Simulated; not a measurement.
# Bi2Gd6Mn, PBE +U: a self-consistent calculation at fixed positions

Program: an electronic-structure code (development build), plane waves with its own PAW datasets. The cell is a known structure type with other elements put in, at an estimated volume. It was generated, and needn't be a real material.

## Input

Lengths are in Å, energies in eV and positions fractional. Keys for the starting density, mixing and convergence are left out.

```yaml
crystal:
  lattice:
    - [8.38213208, 0.0, 0.0]
    - [-4.19106604, 7.25913948, 0.0]
    - [0.0, 0.0, 4.25120665]
  atoms:
    - { symbol: Bi, position: [0.6667, 0.3333, 0.5], spin: 0.0 }
    - { symbol: Bi, position: [0.3333, 0.6667, 0.5], spin: 0.0 }
    - { symbol: Gd, position: [0.76246, 0.0, 0.5], spin: 7.0 }
    - { symbol: Gd, position: [0.23754, 0.23754, 0.5], spin: 7.0 }
    - { symbol: Gd, position: [0.0, 0.76246, 0.5], spin: 7.0 }
    - { symbol: Gd, position: [0.40148, 0.0, 0.0], spin: 7.0 }
    - { symbol: Gd, position: [0.59852, 0.59852, 0.0], spin: 7.0 }
    - { symbol: Gd, position: [0.0, 0.40148, 0.0], spin: 7.0 }
    - { symbol: Mn, position: [0.0, 0.0, 0.0], spin: 4.5 }
kpoints:
  mp_grid: { grid: [3, 3, 4], shift: [0.0, 0.0, 0.0] }
magnetization:
  spin_polarized: true
scf:
  occupations: { method: methfessel_paxton, width: 0.0123 }
hamiltonian:
  pseudopotentials: { kind: paw }
  xc: pbe
  hubbard:
    projectors: all-electron-ortho-atomic
    sites:
      - { species: Gd, l: f, u_eff: 5.32 }
      - { species: Mn, l: d, u_eff: 4.93 }
basis:
  ecutwfc: 420
```

## Result

- Free energy: -84686.6159 eV per cell, -9409.6240 eV per atom (its zero depends on the PAW datasets)
- Energy extrapolated to zero smearing: -84686.6157 eV per cell
- Valence electrons: 153
- k-points at the start of the run: 12
- Spin: collinear
- Total spin moment of the cell: about 43.5 μB

Electrons near each atom are the smooth valence density's integral over a sphere (radii in Å: Bi 1.40, Gd 1.40, Mn 1.40). The spheres may overlap, only waves up to 11 Å⁻¹ are summed, and the values aren't ionic charges. The spin moments are the program's own, from other spheres that don't overlap.

| Atom | Electrons | Spin moment, μB |
|---|---|---|
| Bi 1 | 13.05 | -0.07 |
| Bi 2 | 13.05 | -0.07 |
| Gd 3 | 15.78 | 7.36 |
| Gd 4 | 15.78 | 7.36 |
| Gd 5 | 15.78 | 7.36 |
| Gd 6 | 15.66 | 7.49 |
| Gd 7 | 15.66 | 7.49 |
| Gd 8 | 15.66 | 7.49 |
| Mn 9 | 14.18 | -4.41 |

Long-wave Fourier components of the smooth valence density, as its integral over the cell times exp(-iG·r), in electrons:

| h k l | d, Å | Re | Im |
|---|---|---|---|
| 0 1 0 | 7.259 | 9.24 | 0.00 |
| 1 0 0 | 7.259 | 9.24 | 0.00 |
| 1 -1 0 | 7.259 | 9.22 | 0.00 |
| 0 0 1 | 4.251 | -9.11 | 0.00 |
| 1 1 0 | 4.191 | 5.43 | -3.46 |
| 1 -2 0 | 4.191 | 5.43 | -3.46 |
| 2 -1 0 | 4.191 | 5.43 | 3.46 |
| 0 1 1 | 3.668 | -0.49 | 0.00 |
| 0 1 -1 | 3.668 | -0.49 | 0.00 |
| 1 0 1 | 3.668 | -0.49 | 0.00 |
| 1 0 -1 | 3.668 | -0.49 | 0.00 |
| 1 -1 1 | 3.668 | -0.47 | 0.00 |
| 1 -1 -1 | 3.668 | -0.47 | 0.00 |
| 0 2 0 | 3.630 | 9.91 | 0.00 |

This state isn't known to be the ground state.
